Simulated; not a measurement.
# NaTlCs2Cl6, PBE: a self-consistent calculation at fixed positions

Program: an electronic-structure code (development build), plane waves with its own PAW datasets. The cell is a known structure type with other elements put in, then strained and with its atoms displaced. It was generated, and needn't be a real material.

## Input

Lengths are in Å, energies in eV and positions fractional. Keys for the starting density, mixing and convergence are left out.

```yaml
crystal:
  lattice:
    - [0.002233, 5.49059, 5.523864]
    - [5.524672, -0.006232, 5.532329]
    - [5.52542, 5.499803, -0.00698]
  atoms:
    - { symbol: Na, position: [0.990199, 0.002105, 0.003701] }
    - { symbol: Tl, position: [0.503276, 0.49489, 0.506412] }
    - { symbol: Cs, position: [0.258211, 0.258944, 0.236077] }
    - { symbol: Cs, position: [0.750288, 0.770406, 0.741913] }
    - { symbol: Cl, position: [0.754082, 0.255803, 0.246444] }
    - { symbol: Cl, position: [0.250138, 0.7328, 0.269892] }
    - { symbol: Cl, position: [0.2509, 0.739393, 0.75532] }
    - { symbol: Cl, position: [0.749292, 0.248503, 0.754557] }
    - { symbol: Cl, position: [0.2539, 0.249096, 0.744862] }
    - { symbol: Cl, position: [0.751523, 0.741747, 0.257058] }
kpoints:
  mp_grid: { grid: [3, 3, 3], shift: [0.5, 0.0, 0.0] }
magnetization:
  spin_polarized: false
scf:
  occupations: { method: fermi_dirac }
  lower_state_search: "off"
hamiltonian:
  pseudopotentials: { kind: paw }
  xc: pbe
basis:
  ecutwfc: 420
```

## Result

- Free energy: -30763.7908 eV per cell, -3076.3791 eV per atom (its zero depends on the PAW datasets)
- Energy extrapolated to zero smearing: -30763.7904 eV per cell
- Valence electrons: 82
- k-points at the start of the run: 14
- Spin: not polarised

Electrons near each atom are the smooth valence density's integral over a sphere (radii in Å: Na 1.40, Tl 1.40, Cs 1.40, Cl 1.28). The spheres may overlap, only waves up to 11 Å⁻¹ are summed, and the values aren't ionic charges.

| Atom | Electrons |
|---|---|
| Na 1 | 8.25 |
| Tl 2 | 11.02 |
| Cs 3 | 6.67 |
| Cs 4 | 6.67 |
| Cl 5 | 6.16 |
| Cl 6 | 6.16 |
| Cl 7 | 6.16 |
| Cl 8 | 6.17 |
| Cl 9 | 6.16 |
| Cl 10 | 6.16 |

Long-wave Fourier components of the smooth valence density, as its integral over the cell times exp(-iG·r), in electrons:

| h k l | d, Å | Re | Im |
|---|---|---|---|
| 0 0 1 | 6.378 | -3.23 | 0.31 |
| 0 1 0 | 6.377 | -3.80 | -0.56 |
| 1 1 1 | 6.367 | -3.49 | 0.52 |
| 1 0 0 | 6.364 | -3.11 | 0.72 |
| 1 1 0 | 5.532 | 17.4 | 2.54 |
| 0 1 1 | 5.524 | 17.4 | -0.15 |
| 1 0 1 | 5.498 | 17.4 | -0.48 |
| 1 2 1 | 3.909 | 15.2 | -1.18 |
| 1 0 -1 | 3.908 | 15.2 | 0.86 |
| 0 1 -1 | 3.905 | 15.3 | -2.19 |
| 1 1 2 | 3.898 | 15.3 | 0.59 |
| 1 -1 0 | 3.896 | 15.2 | 1.10 |
| 2 1 1 | 3.894 | 15.2 | -0.43 |
| 1 2 0 | 3.336 | -2.24 | -0.12 |

This state isn't known to be the ground state.
